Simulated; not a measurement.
# SrFeO2, r2SCAN: a self-consistent calculation at fixed positions

Program: an electronic-structure code (development build), plane waves with its own PAW datasets. The cell is strained, with displaced atoms. It was generated, and needn't be a real material.

## Input

Lengths are in Å, energies in eV and positions fractional. Keys for the starting density, mixing and convergence are left out.

```yaml
crystal:
  lattice:
    - [3.946246, 0.009574, 0.004911]
    - [0.009574, 3.949145, 0.010347]
    - [0.004276, 0.009008, 3.425656]
  atoms:
    - { symbol: Sr, position: [0.491366, 0.505505, 0.525151] }
    - { symbol: Fe, position: [0.024133, 0.997909, 0.970219] }
    - { symbol: O, position: [0.522243, 0.919313, 0.966956] }
    - { symbol: O, position: [0.966873, 0.465583, 0.068511] }
kpoints:
  mp_grid: { grid: [5, 5, 5], shift: [0.0, 0.5, 0.5] }
magnetization:
  spin_polarized: true
scf:
  occupations: { method: fermi_dirac }
hamiltonian:
  pseudopotentials: { kind: paw }
  xc: r2scan
basis:
  ecutwfc: 500
```

## Result

- Free energy: -9181.0996 eV per cell, -2295.2749 eV per atom (its zero depends on the PAW datasets)
- Energy extrapolated to zero smearing: -9181.0896 eV per cell
- Valence electrons: 38
- k-points at the start of the run: 63
- Spin: collinear
- Total spin moment of the cell: about 4.0 μB

Electrons near each atom are the smooth valence density's integral over a sphere (radii in Å: Sr 1.40, Fe 1.40, O 0.95). The spheres may overlap, only waves up to 11 Å⁻¹ are summed, and the values aren't ionic charges. The spin moments are the program's own, from other spheres that don't overlap.

| Atom | Electrons | Spin moment, μB |
|---|---|---|
| Sr 1 | 8.24 | 0.00 |
| Fe 2 | 15.75 | 3.25 |
| O 3 | 5.76 | 0.17 |
| O 4 | 5.73 | 0.19 |

Long-wave Fourier components of the smooth valence density, as the integral over the cell of the density times exp(-iG·r), in electrons:

| h k l | d, Å | Re | Im |
|---|---|---|---|
| 0 1 0 | 3.949 | 6.11 | 1.77 |
| 1 0 0 | 3.946 | 6.45 | -0.48 |
| 0 0 1 | 3.426 | 15.7 | 2.03 |
| 1 1 0 | 2.798 | 7.07 | -4.81 |
| 1 -1 0 | 2.785 | 7.17 | 1.26 |
| 0 1 1 | 2.594 | 13.0 | 4.89 |
| 1 0 1 | 2.590 | 14.0 | -1.23 |
| 1 0 -1 | 2.584 | 12.8 | 1.21 |
| 0 1 -1 | 2.581 | 14.5 | -2.56 |
| 1 1 1 | 2.173 | 0.04 | -1.04 |
| 1 -1 -1 | 2.163 | 0.48 | -2.61 |
| 1 1 -1 | 2.161 | 0.23 | -6.47 |
| 1 -1 1 | 2.159 | 0.10 | 3.26 |
| 0 2 0 | 1.974 | 15.0 | 3.87 |

This state isn't known to be the ground state.
